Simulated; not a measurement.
# O3BaP, r2SCAN with spin-orbit coupling: a self-consistent calculation at fixed positions

Program: an electronic-structure code (development build), plane waves with its own PAW datasets. The cell is a known structure type with other elements put in, at an estimated volume. It was generated, and needn't be a real material.

## Input

Lengths are in Å, energies in eV and positions fractional. Keys for the starting density, mixing and convergence are left out.

```yaml
crystal:
  lattice:
    - [4.206025, 0.0, 0.0]
    - [0.0, 4.206025, 0.0]
    - [0.0, 0.0, 4.206025]
  atoms:
    - { symbol: O, position: [0.0, 0.5, 0.5] }
    - { symbol: O, position: [0.5, 0.0, 0.5] }
    - { symbol: O, position: [0.5, 0.5, 0.0] }
    - { symbol: Ba, position: [0.0, 0.0, 0.0] }
    - { symbol: P, position: [0.5, 0.5, 0.5] }
kpoints:
  mp_grid: { grid: [4, 4, 4], shift: [0.5, 0.5, 0.5] }
magnetization:
  noncollinear: true
  spin_orbit: true
scf:
  occupations: { method: fermi_dirac }
hamiltonian:
  pseudopotentials: { kind: paw_fr }
  xc: r2scan
basis:
  ecutwfc: 500
```

## Result

- Free energy: -8416.3270 eV per cell, -1683.2654 eV per atom (its zero depends on the PAW datasets)
- Energy extrapolated to zero smearing: -8416.3214 eV per cell
- Valence electrons: 33
- k-points at the start of the run: 4
- Spin: spinor wavefunctions, with every site's spin moment under 0.01 μB

Electrons near each atom are the smooth valence density's integral over a sphere (radii in Å: O 0.95, Ba 1.40, P 1.39). The spheres may overlap, only waves up to 11 Å⁻¹ are summed, and the values aren't ionic charges.

| Atom | Electrons |
|---|---|
| O 1 | 5.56 |
| O 2 | 5.56 |
| O 3 | 5.56 |
| Ba 4 | 7.33 |
| P 5 | 4.25 |

Long-wave Fourier components of the smooth valence density, as its integral over the cell times exp(-iG·r), in electrons:

| h k l | d, Å | Re | Im |
|---|---|---|---|
| 0 0 1 | 4.206 | -2.32 | 0.00 |
| 0 1 0 | 4.206 | -2.32 | 0.00 |
| 1 0 0 | 4.206 | -2.32 | 0.00 |
| 0 1 1 | 2.974 | 0.28 | 0.00 |
| 0 1 -1 | 2.974 | 0.28 | 0.00 |
| 1 0 1 | 2.974 | 0.28 | 0.00 |
| 1 0 -1 | 2.974 | 0.28 | 0.00 |
| 1 1 0 | 2.974 | 0.28 | 0.00 |
| 1 -1 0 | 2.974 | 0.28 | 0.00 |
| 1 1 1 | 2.428 | 12.6 | 0.00 |
| 1 1 -1 | 2.428 | 12.6 | 0.00 |
| 1 -1 1 | 2.428 | 12.6 | 0.00 |
| 1 -1 -1 | 2.428 | 12.6 | 0.00 |
| 0 0 2 | 2.103 | 11.2 | 0.00 |

This state isn't known to be the ground state.
